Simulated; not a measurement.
# Dy2P2O8, PBE: a self-consistent calculation at fixed positions

Program: an electronic-structure code (development build), plane waves with its own PAW datasets. The cell is strained, with displaced atoms. It was generated, and needn't be a real material.

## Input

Lengths are in Å, energies in eV and positions fractional. Keys for the starting density, mixing and convergence are left out.

```yaml
crystal:
  lattice:
    - [-3.489594, 3.443976, 3.028441]
    - [3.479779, -3.479768, 3.058147]
    - [3.468069, 3.458243, -3.069371]
  atoms:
    - { symbol: Dy, position: [0.901085, 0.12851, 0.756539] }
    - { symbol: Dy, position: [0.114792, 0.861213, 0.235237] }
    - { symbol: P, position: [0.63527, 0.374595, 0.244426] }
    - { symbol: P, position: [0.370997, 0.635502, 0.738762] }
    - { symbol: O, position: [0.300704, 0.235502, 0.091347] }
    - { symbol: O, position: [0.214291, 0.625372, 0.920839] }
    - { symbol: O, position: [0.620493, 0.205493, 0.425446] }
    - { symbol: O, position: [0.200874, 0.264887, 0.542683] }
    - { symbol: O, position: [0.71078, 0.786445, 0.949056] }
    - { symbol: O, position: [0.80053, 0.730219, 0.445515] }
    - { symbol: O, position: [0.362395, 0.807731, 0.593897] }
    - { symbol: O, position: [0.810025, 0.384506, 0.096179] }
kpoints:
  mp_grid: { grid: [4, 4, 4], shift: [0.5, 0.5, 0.0] }
magnetization:
  spin_polarized: false
scf:
  occupations: { method: fermi_dirac }
  lower_state_search: "off"
hamiltonian:
  pseudopotentials: { kind: paw }
  xc: pbe
basis:
  ecutwfc: 420
```

## Result

- Free energy: -27266.6293 eV per cell, -2272.2191 eV per atom (its zero depends on the PAW datasets)
- Energy extrapolated to zero smearing: -27265.8179 eV per cell
- Valence electrons: 98
- k-points at the start of the run: 32
- Spin: not polarised

Electrons near each atom are the smooth valence density's integral over a sphere (radii in Å: Dy 1.40, P 1.39, O 0.95). The spheres may overlap, only waves up to 11 Å⁻¹ are summed, and the values aren't ionic charges.

| Atom | Electrons |
|---|---|
| Dy 1 | 17.90 |
| Dy 2 | 17.97 |
| P 3 | 9.04 |
| P 4 | 8.82 |
| O 5 | 5.91 |
| O 6 | 5.90 |
| O 7 | 5.82 |
| O 8 | 5.74 |
| O 9 | 5.84 |
| O 10 | 5.81 |
| O 11 | 5.96 |
| O 12 | 5.97 |

Long-wave Fourier components of the smooth valence density, as its integral over the cell times exp(-iG·r), in electrons:

| h k l | d, Å | Re | Im |
|---|---|---|---|
| 1 -1 0 | 4.912 | 2.00 | -0.54 |
| 0 0 1 | 4.881 | 1.25 | -1.52 |
| 0 1 -1 | 4.592 | -14.3 | -0.04 |
| 1 0 -1 | 4.586 | 12.3 | -0.59 |
| 0 1 0 | 4.571 | 13.2 | 0.77 |
| 1 0 0 | 4.538 | 16.8 | -1.67 |
| 1 -1 -1 | 3.474 | 38.6 | 0.33 |
| 1 -1 1 | 3.451 | -38.8 | 1.71 |
| 1 1 -1 | 3.043 | -3.35 | -1.28 |
| 1 -2 0 | 2.773 | -4.88 | 2.72 |
| 1 -2 1 | 2.771 | -6.29 | 0.79 |
| 1 0 -2 | 2.768 | -6.80 | 2.20 |
| 2 -1 -1 | 2.767 | 7.82 | -4.20 |
| 0 1 -2 | 2.764 | -8.44 | 0.97 |

This state isn't known to be the ground state.
